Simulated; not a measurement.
# Cd2Sn2Na4S8, a composed functional: a self-consistent calculation at fixed positions

Program: an electronic-structure code (development build), plane waves with its own PAW datasets. The cell is a slab in vacuum. It was generated, and needn't be a real material.

## Input

Lengths are in Å, energies in eV and positions fractional. Keys for the starting density, mixing and convergence are left out.

```yaml
crystal:
  lattice:
    - [6.811033, 0.0, 0.0]
    - [0.084904, 9.122561, 0.0]
    - [0.0, 0.0, 21.20987496]
  atoms:
    - { symbol: Cd, position: [0.151189, 0.645867, 0.40375992] }
    - { symbol: Cd, position: [0.662846, 0.15215, 0.5550271] }
    - { symbol: Sn, position: [0.648234, 0.916601, 0.40075672] }
    - { symbol: Sn, position: [0.147533, 0.417564, 0.55105725] }
    - { symbol: Na, position: [0.626983, 0.413698, 0.40807363] }
    - { symbol: Na, position: [0.121736, 0.905354, 0.56841951] }
    - { symbol: Na, position: [0.117535, 0.156384, 0.41274703] }
    - { symbol: Na, position: [0.599508, 0.650633, 0.56513656] }
    - { symbol: S, position: [0.519393, 0.139628, 0.43652199] }
    - { symbol: S, position: [0.05984, 0.621099, 0.58778917] }
    - { symbol: S, position: [0.509074, 0.702792, 0.44069582] }
    - { symbol: S, position: [0.021823, 0.193073, 0.58601239] }
    - { symbol: S, position: [0.007146, 0.899965, 0.42711691] }
    - { symbol: S, position: [0.511423, 0.408994, 0.57047354] }
    - { symbol: S, position: [0.067615, 0.411925, 0.44566979] }
    - { symbol: S, position: [0.544534, 0.89942, 0.59924328] }
kpoints:
  mp_grid: { grid: [3, 2, 1], shift: [0.5, 0.5, 0.0] }
magnetization:
  spin_polarized: false
scf:
  occupations: { method: fermi_dirac }
  lower_state_search: "off"
hamiltonian:
  pseudopotentials: { kind: paw }
  xc: { exchange: { pbe: 0.57, slater: 0.43 }, correlation: vwn5 }
efield:
  axis: 3
  dipole_correction: true
basis:
  ecutwfc: 420
```

## Result

- Free energy: -41572.3613 eV per cell, -2598.2726 eV per atom (its zero depends on the PAW datasets)
- Energy extrapolated to zero smearing: -41572.2199 eV per cell
- Valence electrons: 152
- k-points at the start of the run: 3
- Spin: not polarised

Electrons near each atom are the smooth valence density's integral over a sphere (radii in Å: Cd 1.40, Sn 1.40, Na 1.40, S 1.32). The spheres may overlap, only waves up to 11 Å⁻¹ are summed, and the values aren't ionic charges.

| Atom | Electrons |
|---|---|
| Cd 1 | 18.72 |
| Cd 2 | 18.68 |
| Sn 3 | 12.36 |
| Sn 4 | 12.73 |
| Na 5 | 8.20 |
| Na 6 | 8.23 |
| Na 7 | 8.42 |
| Na 8 | 8.56 |
| S 9 | 5.35 |
| S 10 | 5.53 |
| S 11 | 5.34 |
| S 12 | 5.33 |
| S 13 | 5.29 |
| S 14 | 5.30 |
| S 15 | 5.50 |
| S 16 | 5.12 |

Long-wave Fourier components of the smooth valence density, as the integral over the cell of the density times exp(-iG·r), in electrons:

| h k l | d, Å | Re | Im |
|---|---|---|---|
| 0 0 1 | 21.210 | -133 | -7.17 |
| 0 0 2 | 10.605 | 82.0 | 9.07 |
| 0 1 0 | 9.123 | -1.57 | 0.22 |
| 0 1 1 | 8.380 | 11.4 | 2.90 |
| 0 1 -1 | 8.380 | -7.54 | 1.19 |
| 0 0 3 | 7.070 | -18.5 | -3.10 |
| 0 1 2 | 6.916 | -18.3 | -8.94 |
| 0 1 -2 | 6.916 | 13.1 | -5.95 |
| 1 0 0 | 6.811 | 0.02 | -1.99 |
| 1 0 1 | 6.485 | -3.92 | -1.36 |
| 1 0 -1 | 6.485 | 4.44 | 4.33 |
| 1 0 2 | 5.731 | 6.46 | 4.94 |
| 1 0 -2 | 5.731 | -8.58 | -5.13 |
| 0 1 3 | 5.588 | 20.0 | 14.3 |

This state isn't known to be the ground state.
